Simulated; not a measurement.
# FeCo, PBE: a self-consistent calculation at fixed positions

Program: an electronic-structure code (development build), plane waves with its own PAW datasets. The cell is a known structure type with other elements put in, at an estimated volume. It was generated, and needn't be a real material.

## Input

Lengths are in Å, energies in eV and positions fractional. Keys for the starting density, mixing and convergence are left out.

```yaml
crystal:
  lattice:
    - [2.80665894, 0.0, 0.0]
    - [0.0, 2.80665894, 0.0]
    - [0.0, 0.0, 2.80665894]
  atoms:
    - { symbol: Fe, position: [0.0, 0.0, 0.0], spin: 2.98, spin_axis: [0.0, 0.0, 1.0] }
    - { symbol: Co, position: [0.5, 0.5, 0.5], spin: 2.23, spin_axis: [0.78961, 0.0, -0.61361] }
kpoints:
  mp_grid: { grid: [6, 6, 6], shift: [0.0, 0.0, 0.0] }
magnetization:
  noncollinear: true
  spin_orbit: false
scf:
  occupations: { method: fermi_dirac }
hamiltonian:
  pseudopotentials: { kind: paw }
  xc: pbe
basis:
  ecutwfc: 420
```

## Result

The moments were held by a constraint that the input above leaves out: spin_locking {"lock_directions": true}.

- Free energy: -9606.0786 eV per cell, -4803.0393 eV per atom (its zero depends on the PAW datasets)
- Energy extrapolated to zero smearing: -9605.9950 eV per cell
- Valence electrons: 33
- k-points at the start of the run: 20
- Spin: spinor wavefunctions
- Total spin moment of the cell: about (0.0, 0.0, 2.5) μB

Electrons near each atom are the smooth valence density's integral over a sphere (radii in Å: Fe 1.40, Co 1.39). The spheres may overlap, only waves up to 11 Å⁻¹ are summed, and the values aren't ionic charges. The spin moments are the program's own, under a smooth weight round each atom that overlaps its neighbours', so an atom can show some of a neighbour's spin and they needn't add up to the total.

| Atom | Electrons | Spin moment (x, y, z), μB |
|---|---|---|
| Fe 1 | 16.00 | 0.00, 0.00, 2.35 |
| Co 2 | 17.05 | 0.00, 0.00, 0.08 |

Long-wave Fourier components of the smooth valence density, as its integral over the cell times exp(-iG·r), in electrons:

| h k l | d, Å | Re | Im |
|---|---|---|---|
| 0 0 1 | 2.807 | -1.20 | 0.00 |
| 0 1 0 | 2.807 | -1.20 | 0.00 |
| 1 0 0 | 2.807 | -1.20 | 0.00 |
| 0 1 1 | 1.985 | 17.7 | 0.00 |
| 0 1 -1 | 1.985 | 17.7 | 0.00 |
| 1 0 1 | 1.985 | 17.7 | 0.00 |
| 1 0 -1 | 1.985 | 17.7 | 0.00 |
| 1 1 0 | 1.985 | 17.7 | 0.00 |
| 1 -1 0 | 1.985 | 17.7 | 0.00 |
| 1 1 1 | 1.620 | -1.13 | 0.00 |
| 1 1 -1 | 1.620 | -1.13 | 0.00 |
| 1 -1 1 | 1.620 | -1.13 | 0.00 |
| 1 -1 -1 | 1.620 | -1.13 | 0.00 |
| 0 0 2 | 1.403 | 11.8 | 0.00 |
